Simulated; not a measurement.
# Cd6Lu2, r2SCAN: a self-consistent calculation at fixed positions

Program: an electronic-structure code (development build), plane waves with its own PAW datasets. The cell is strained, with displaced atoms. It was generated, and needn't be a real material.

## Input

Lengths are in Å, energies in eV and positions fractional. Keys for the starting density, mixing and convergence are left out.

```yaml
crystal:
  lattice:
    - [3.797807, 5.221229, -0.006562]
    - [3.66111, -5.128425, -0.011352]
    - [0.01197, -0.002173, -4.937794]
  atoms:
    - { symbol: Cd, position: [0.297856, 0.118871, 0.77132] }
    - { symbol: Cd, position: [0.710239, 0.890669, 0.241965] }
    - { symbol: Cd, position: [0.117944, 0.306118, 0.263613] }
    - { symbol: Cd, position: [0.906944, 0.71502, 0.766931] }
    - { symbol: Lu, position: [0.391403, 0.618812, 0.742404] }
    - { symbol: Lu, position: [0.631532, 0.365908, 0.247439] }
    - { symbol: Cd, position: [0.810494, 0.162073, 0.757297] }
    - { symbol: Cd, position: [0.150163, 0.824749, 0.269006] }
kpoints:
  mp_grid: { grid: [3, 3, 4], shift: [0.5, 0.0, 0.5] }
magnetization:
  spin_polarized: false
scf:
  occupations: { method: fermi_dirac }
  lower_state_search: "off"
hamiltonian:
  pseudopotentials: { kind: paw }
  xc: r2scan
basis:
  ecutwfc: 500
```

## Result

- Free energy: -79098.0728 eV per cell, -9887.2591 eV per atom (its zero depends on the PAW datasets)
- Energy extrapolated to zero smearing: -79098.0011 eV per cell
- Valence electrons: 170
- k-points at the start of the run: 18
- Spin: not polarised

Electrons near each atom are the smooth valence density's integral over a sphere (radii in Å: Cd 1.40, Lu 1.40). The spheres may overlap, only waves up to 11 Å⁻¹ are summed, and the values aren't ionic charges.

| Atom | Electrons |
|---|---|
| Cd 1 | 18.80 |
| Cd 2 | 18.81 |
| Cd 3 | 18.77 |
| Cd 4 | 18.80 |
| Lu 5 | 22.71 |
| Lu 6 | 22.73 |
| Cd 7 | 18.76 |
| Cd 8 | 18.75 |

Long-wave Fourier components of the smooth valence density, as its integral over the cell times exp(-iG·r), in electrons:

| h k l | d, Å | Re | Im |
|---|---|---|---|
| 1 0 0 | 6.125 | 3.13 | 2.53 |
| 0 1 0 | 5.977 | 3.15 | -0.93 |
| 1 -1 0 | 5.174 | 10.2 | -1.70 |
| 0 0 1 | 4.938 | 1.57 | -0.10 |
| 1 0 1 | 3.850 | 9.58 | -0.87 |
| 1 0 -1 | 3.838 | -11.0 | 7.99 |
| 0 1 1 | 3.815 | -7.68 | -0.06 |
| 0 1 -1 | 3.799 | 12.1 | -2.29 |
| 1 1 0 | 3.728 | 18.1 | 9.10 |
| 1 -1 -1 | 3.574 | 9.18 | -4.96 |
| 1 -1 1 | 3.570 | -6.15 | -0.74 |
| 2 -1 0 | 3.162 | -7.86 | -11.8 |
| 1 -2 0 | 3.100 | -5.82 | -5.82 |
| 2 0 0 | 3.062 | -28.8 | -3.73 |

This state isn't known to be the ground state.
